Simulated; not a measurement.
# O3PbTi, a composed functional: a self-consistent calculation at fixed positions

Program: an electronic-structure code (development build), plane waves with its own PAW datasets. The cell is strained, with displaced atoms. It was generated, and needn't be a real material.

## Input

Lengths are in Å, energies in eV and positions fractional. Keys for the starting density, mixing and convergence are left out.

```yaml
crystal:
  lattice:
    - [3.98572709, 0.00714603, 0.00674342]
    - [0.00714603, 3.98580094, -0.00904976]
    - [0.00714226, -0.00958501, 4.24866655]
  atoms:
    - { symbol: O, position: [0.49923738, 0.00612789, 0.61539647] }
    - { symbol: O, position: [0.00830212, 0.50362108, 0.61143167] }
    - { symbol: O, position: [0.49428166, 0.49566432, 0.13999851] }
    - { symbol: Pb, position: [0.00067029, 0.99847083, 0.99231501] }
    - { symbol: Ti, position: [0.49937719, 0.50033189, 0.52917297] }
kpoints:
  mp_grid: { grid: [3, 3, 3], shift: [0, 0, 0] }
magnetization:
  spin_polarized: false
scf:
  occupations: { method: fermi_dirac }
hamiltonian:
  pseudopotentials: { kind: paw }
  xc: { exchange: pbesol, correlation: pbesol, exx: { coeff: 0.154 } }
basis:
  ecutwfc: 420
```

## Result

The hybrid ran on the mesh above. Its free energy and density were then corrected to a 5×5×4 mesh, by adding the change that a PBEsol run showed between the two meshes.

- Free energy: -15949.2035 eV per cell, -3189.8407 eV per atom (its zero depends on the PAW datasets)
- Valence electrons: 44
- k-points at the start of the run: 14
- Spin: not polarised

Electrons near each atom are the smooth valence density's integral over a sphere (radii in Å: O 0.95, Pb 1.40, Ti 1.40). The spheres may overlap, only waves up to 11 Å⁻¹ are summed, and the values aren't ionic charges.

| Atom | Electrons |
|---|---|
| O 1 | 5.67 |
| O 2 | 5.68 |
| O 3 | 5.76 |
| Pb 4 | 11.77 |
| Ti 5 | 12.17 |

Long-wave Fourier components of the smooth valence density, as the integral over the cell of the density times exp(-iG·r), in electrons:

| h k l | d, Å | Re | Im |
|---|---|---|---|
| 0 0 1 | 4.249 | -3.63 | 4.88 |
| 0 1 0 | 3.986 | -4.32 | -0.12 |
| 1 0 0 | 3.986 | -4.32 | -0.56 |
| 0 1 -1 | 2.913 | 11.4 | -2.53 |
| 1 0 1 | 2.912 | 11.3 | 2.49 |
| 1 0 -1 | 2.902 | 11.1 | -2.29 |
| 0 1 1 | 2.900 | 11.3 | 2.58 |
| 1 1 0 | 2.823 | 9.43 | 0.81 |
| 1 -1 0 | 2.813 | 9.40 | -0.07 |
| 1 1 -1 | 2.352 | 7.89 | 6.26 |
| 1 -1 1 | 2.352 | 7.87 | -6.46 |
| 1 1 1 | 2.351 | 7.70 | -6.54 |
| 1 -1 -1 | 2.340 | 7.69 | 6.32 |
| 0 0 2 | 2.124 | 9.79 | -11.1 |

This state isn't known to be the ground state.
